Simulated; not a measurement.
# Cd2Se4F10, r2SCAN: a self-consistent calculation at fixed positions

Program: an electronic-structure code (development build), plane waves with its own PAW datasets. The cell is disordered. It was generated, and needn't be a real material.

## Input

Lengths are in Å, energies in eV and positions fractional. Keys for the starting density, mixing and convergence are left out.

```yaml
crystal:
  lattice:
    - [7.084508, 0.477904, 0.168276]
    - [1.220215, 5.785799, -1.409224]
    - [0.229344, -0.577552, 6.999766]
  atoms:
    - { symbol: Cd, position: [0.137139, 0.665197, 0.851857] }
    - { symbol: Cd, position: [0.623742, 0.42668, 0.883614] }
    - { symbol: Se, position: [0.075244, 0.127005, 0.700621] }
    - { symbol: Se, position: [0.455954, 0.738608, 0.543442] }
    - { symbol: Se, position: [0.811732, 0.315063, 0.429093] }
    - { symbol: Se, position: [0.08038, 0.374809, 0.135546] }
    - { symbol: F, position: [0.420216, 0.188077, 0.60639] }
    - { symbol: F, position: [0.231733, 0.170886, 0.383998] }
    - { symbol: F, position: [0.814405, 0.945939, 0.520744] }
    - { symbol: F, position: [0.447893, 0.227395, 0.10188] }
    - { symbol: F, position: [0.394626, 0.904829, 0.996235] }
    - { symbol: F, position: [0.263328, 0.751069, 0.24364] }
    - { symbol: F, position: [0.741814, 0.819349, 0.074797] }
    - { symbol: F, position: [0.559372, 0.09133, 0.316457] }
    - { symbol: F, position: [0.008707, 0.625575, 0.498748] }
    - { symbol: F, position: [0.767677, 0.802174, 0.745098] }
kpoints:
  mp_grid: { grid: [3, 3, 3], shift: [0.5, 0.0, 0.5] }
magnetization:
  spin_polarized: false
scf:
  occupations: { method: fermi_dirac }
  lower_state_search: "off"
hamiltonian:
  pseudopotentials: { kind: paw }
  xc: r2scan
basis:
  ecutwfc: 500
```

## Result

- Free energy: -46519.2919 eV per cell, -2907.4557 eV per atom (its zero depends on the PAW datasets)
- Energy extrapolated to zero smearing: -46519.0808 eV per cell
- Valence electrons: 174
- k-points at the start of the run: 14
- Spin: not polarised

Electrons near each atom are the smooth valence density's integral over a sphere (radii in Å: Cd 1.40, Se 1.40, F 0.96). The spheres may overlap, only waves up to 11 Å⁻¹ are summed, and the values aren't ionic charges.

| Atom | Electrons |
|---|---|
| Cd 1 | 18.26 |
| Cd 2 | 18.22 |
| Se 3 | 14.49 |
| Se 4 | 14.28 |
| Se 5 | 14.32 |
| Se 6 | 14.31 |
| F 7 | 6.53 |
| F 8 | 6.51 |
| F 9 | 6.51 |
| F 10 | 6.50 |
| F 11 | 6.52 |
| F 12 | 6.52 |
| F 13 | 6.49 |
| F 14 | 6.42 |
| F 15 | 6.56 |
| F 16 | 6.52 |

Long-wave Fourier components of the smooth valence density, as its integral over the cell times exp(-iG·r), in electrons:

| h k l | d, Å | Re | Im |
|---|---|---|---|
| 1 0 0 | 6.793 | 2.13 | -6.51 |
| 0 0 1 | 6.632 | -5.85 | 14.5 |
| 0 1 0 | 5.548 | -6.75 | -3.87 |
| 0 1 -1 | 5.168 | -1.24 | 8.49 |
| 1 0 1 | 5.117 | -5.87 | -4.24 |
| 1 1 0 | 5.072 | -1.85 | -7.23 |
| 1 1 -1 | 4.470 | -3.19 | -6.98 |
| 1 0 -1 | 4.444 | -0.99 | -12.5 |
| 1 -1 1 | 3.830 | 10.5 | 7.49 |
| 1 -1 0 | 3.795 | -16.1 | -0.46 |
| 0 1 1 | 3.701 | -32.8 | 2.27 |
| 1 1 1 | 3.696 | -3.15 | 31.7 |
| 2 0 0 | 3.397 | 4.77 | -19.6 |
| 0 1 -2 | 3.374 | -2.80 | 25.6 |

This state isn't known to be the ground state.
